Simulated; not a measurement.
# Sr6Ga2N6, RPBE: a self-consistent calculation at fixed positions

Program: an electronic-structure code (development build), plane waves with its own PAW datasets. The cell is strained, with displaced atoms. It was generated, and needn't be a real material.

## Input

Lengths are in Å, energies in eV and positions fractional. Keys for the starting density, mixing and convergence are left out.

```yaml
crystal:
  lattice:
    - [7.471124, 0.283012, -0.033517]
    - [-3.490467, 6.842983, -0.123025]
    - [-0.023909, -0.11514, 5.533872]
  atoms:
    - { symbol: Sr, position: [0.35473, 0.28369, 0.261554] }
    - { symbol: Sr, position: [0.072216, 0.361374, 0.78038] }
    - { symbol: Sr, position: [0.728082, 0.080708, 0.25211] }
    - { symbol: Sr, position: [0.634239, 0.716944, 0.738384] }
    - { symbol: Sr, position: [0.931907, 0.63743, 0.246999] }
    - { symbol: Sr, position: [0.300546, 0.933164, 0.763385] }
    - { symbol: Ga, position: [0.3392, 0.66725, 0.25161] }
    - { symbol: Ga, position: [0.662116, 0.323768, 0.752088] }
    - { symbol: "N", position: [0.101126, 0.40413, 0.252468] }
    - { symbol: "N", position: [0.680475, 0.094981, 0.760062] }
    - { symbol: "N", position: [0.587686, 0.694926, 0.246647] }
    - { symbol: "N", position: [0.917765, 0.605266, 0.749307] }
    - { symbol: "N", position: [0.30628, 0.906152, 0.230918] }
    - { symbol: "N", position: [0.391603, 0.299938, 0.734165] }
kpoints:
  mp_grid: { grid: [3, 3, 3], shift: [0.0, 0.0, 0.5] }
magnetization:
  spin_polarized: false
scf:
  occupations: { method: cold, width: 0.0118 }
  lower_state_search: "off"
hamiltonian:
  pseudopotentials: { kind: paw }
  xc: rpbe
basis:
  ecutwfc: 420
```

## Result

- Free energy: -31203.4125 eV per cell, -2228.8152 eV per atom (its zero depends on the PAW datasets)
- Energy extrapolated to zero smearing: -31203.4125 eV per cell
- Valence electrons: 116
- k-points at the start of the run: 14
- Spin: not polarised

Electrons near each atom are the smooth valence density's integral over a sphere (radii in Å: Sr 1.40, Ga 1.40, N 1.02). The spheres may overlap, only waves up to 11 Å⁻¹ are summed, and the values aren't ionic charges.

| Atom | Electrons |
|---|---|
| Sr 1 | 8.14 |
| Sr 2 | 8.12 |
| Sr 3 | 8.05 |
| Sr 4 | 8.09 |
| Sr 5 | 8.10 |
| Sr 6 | 8.11 |
| Ga 7 | 12.90 |
| Ga 8 | 12.70 |
| N 9 | 4.71 |
| N 10 | 4.80 |
| N 11 | 4.82 |
| N 12 | 4.62 |
| N 13 | 4.69 |
| N 14 | 4.71 |

Long-wave Fourier components of the smooth valence density, as the integral over the cell of the density times exp(-iG·r), in electrons:

| h k l | d, Å | Re | Im |
|---|---|---|---|
| 0 1 0 | 6.966 | -13.7 | -0.84 |
| 1 0 0 | 6.782 | -15.4 | -1.40 |
| 1 -1 0 | 6.384 | -15.6 | 1.49 |
| 0 0 1 | 5.530 | 1.45 | -0.16 |
| 0 1 -1 | 4.419 | -17.6 | -1.36 |
| 1 0 -1 | 4.341 | 19.4 | 0.54 |
| 0 1 1 | 4.249 | 18.7 | 1.09 |
| 1 0 1 | 4.233 | -16.2 | -1.99 |
| 1 -1 1 | 4.207 | 15.9 | -0.84 |
| 1 -1 -1 | 4.154 | -20.7 | 1.71 |
| 1 1 0 | 4.077 | -5.43 | 0.55 |
| 1 -2 0 | 3.819 | -2.94 | -1.28 |
| 2 -1 0 | 3.728 | -4.20 | -1.82 |
| 0 2 0 | 3.483 | -16.8 | -1.45 |

This state isn't known to be the ground state.
